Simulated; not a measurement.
# S4Sn2Cd2WSr2O6Co, PBE: a self-consistent calculation at fixed positions

Program: an electronic-structure code (development build), plane waves with its own PAW datasets. The cell is a stack of two films. It was generated, and needn't be a real material.

## Input

Lengths are in Å, energies in eV and positions fractional. Keys for the starting density, mixing and convergence are left out.

```yaml
crystal:
  lattice:
    - [6.137014, -0.015345, 0.002669]
    - [2.728521, 5.120833, 0.004781]
    - [0.004606, 0.007367, 10.702041]
  atoms:
    - { symbol: S, position: [0.341454, 0.080739, 0.057466] }
    - { symbol: S, position: [0.968532, 0.743413, 0.242411] }
    - { symbol: Sn, position: [0.896263, 0.555086, 0.464975] }
    - { symbol: Sn, position: [0.99338, 0.48556, 0.030878] }
    - { symbol: S, position: [0.571148, 0.474671, 0.407835] }
    - { symbol: S, position: [0.213457, 0.14593, 0.529164] }
    - { symbol: Cd, position: [0.655169, 0.141444, 0.207544] }
    - { symbol: Cd, position: [0.263694, 0.893096, 0.31914] }
    - { symbol: W, position: [0.579397, 0.275821, 0.947724] }
    - { symbol: Sr, position: [0.582595, 0.264829, 0.670022] }
    - { symbol: Sr, position: [0.208773, 0.934179, 0.839447] }
    - { symbol: O, position: [0.041134, 0.26495, 0.641896] }
    - { symbol: O, position: [0.587409, 0.760258, 0.648425] }
    - { symbol: O, position: [0.733621, 0.940141, 0.8634] }
    - { symbol: O, position: [0.249053, 0.418647, 0.837213] }
    - { symbol: O, position: [0.75799, 0.421247, 0.835812] }
    - { symbol: O, position: [0.075245, 0.777809, 0.668602] }
    - { symbol: Co, position: [0.928135, 0.58615, 0.763819] }
kpoints:
  mp_grid: { grid: [4, 4, 2], shift: [0.0, 0.5, 0.0] }
magnetization:
  spin_polarized: false
scf:
  occupations: { method: fermi_dirac }
  lower_state_search: "off"
hamiltonian:
  pseudopotentials: { kind: paw }
  xc: pbe
basis:
  ecutwfc: 420
```

## Result

- Free energy: -58167.2105 eV per cell, -3231.5117 eV per atom (its zero depends on the PAW datasets)
- Energy extrapolated to zero smearing: -58167.0677 eV per cell
- Valence electrons: 179
- k-points at the start of the run: 16
- Spin: not polarised

Electrons near each atom are the smooth valence density's integral over a sphere (radii in Å: S 1.32, Sn 1.40, Cd 1.40, W 1.40, Sr 1.40, O 0.95, Co 1.39). The spheres may overlap, only waves up to 11 Å⁻¹ are summed, and the values aren't ionic charges.

| Atom | Electrons |
|---|---|
| S 1 | 5.52 |
| S 2 | 5.47 |
| Sn 3 | 12.30 |
| Sn 4 | 12.24 |
| S 5 | 5.41 |
| S 6 | 6.27 |
| Cd 7 | 18.89 |
| Cd 8 | 18.73 |
| W 9 | 12.45 |
| Sr 10 | 8.07 |
| Sr 11 | 8.08 |
| O 12 | 5.88 |
| O 13 | 5.44 |
| O 14 | 5.61 |
| O 15 | 5.64 |
| O 16 | 5.67 |
| O 17 | 5.51 |
| Co 18 | 17.09 |

Long-wave Fourier components of the smooth valence density, as its integral over the cell times exp(-iG·r), in electrons:

| h k l | d, Å | Re | Im |
|---|---|---|---|
| 0 0 1 | 10.702 | 6.48 | 14.4 |
| 1 0 0 | 5.423 | 12.7 | 12.0 |
| 0 0 2 | 5.351 | -25.2 | 13.4 |
| 0 1 0 | 5.128 | -7.89 | -6.64 |
| 1 1 0 | 5.105 | -15.0 | 4.55 |
| 1 0 1 | 4.838 | -13.4 | 24.0 |
| 1 0 -1 | 4.837 | 1.30 | -8.31 |
| 0 1 1 | 4.627 | -1.15 | -46.1 |
| 0 1 -1 | 4.622 | 1.59 | 9.39 |
| 1 1 1 | 4.610 | -1.82 | 5.36 |
| 1 1 -1 | 4.605 | -3.97 | 40.8 |
| 1 0 2 | 3.809 | 9.54 | -3.65 |
| 1 0 -2 | 3.809 | -9.74 | -1.90 |
| 0 1 2 | 3.705 | -30.5 | -17.7 |

This state isn't known to be the ground state.
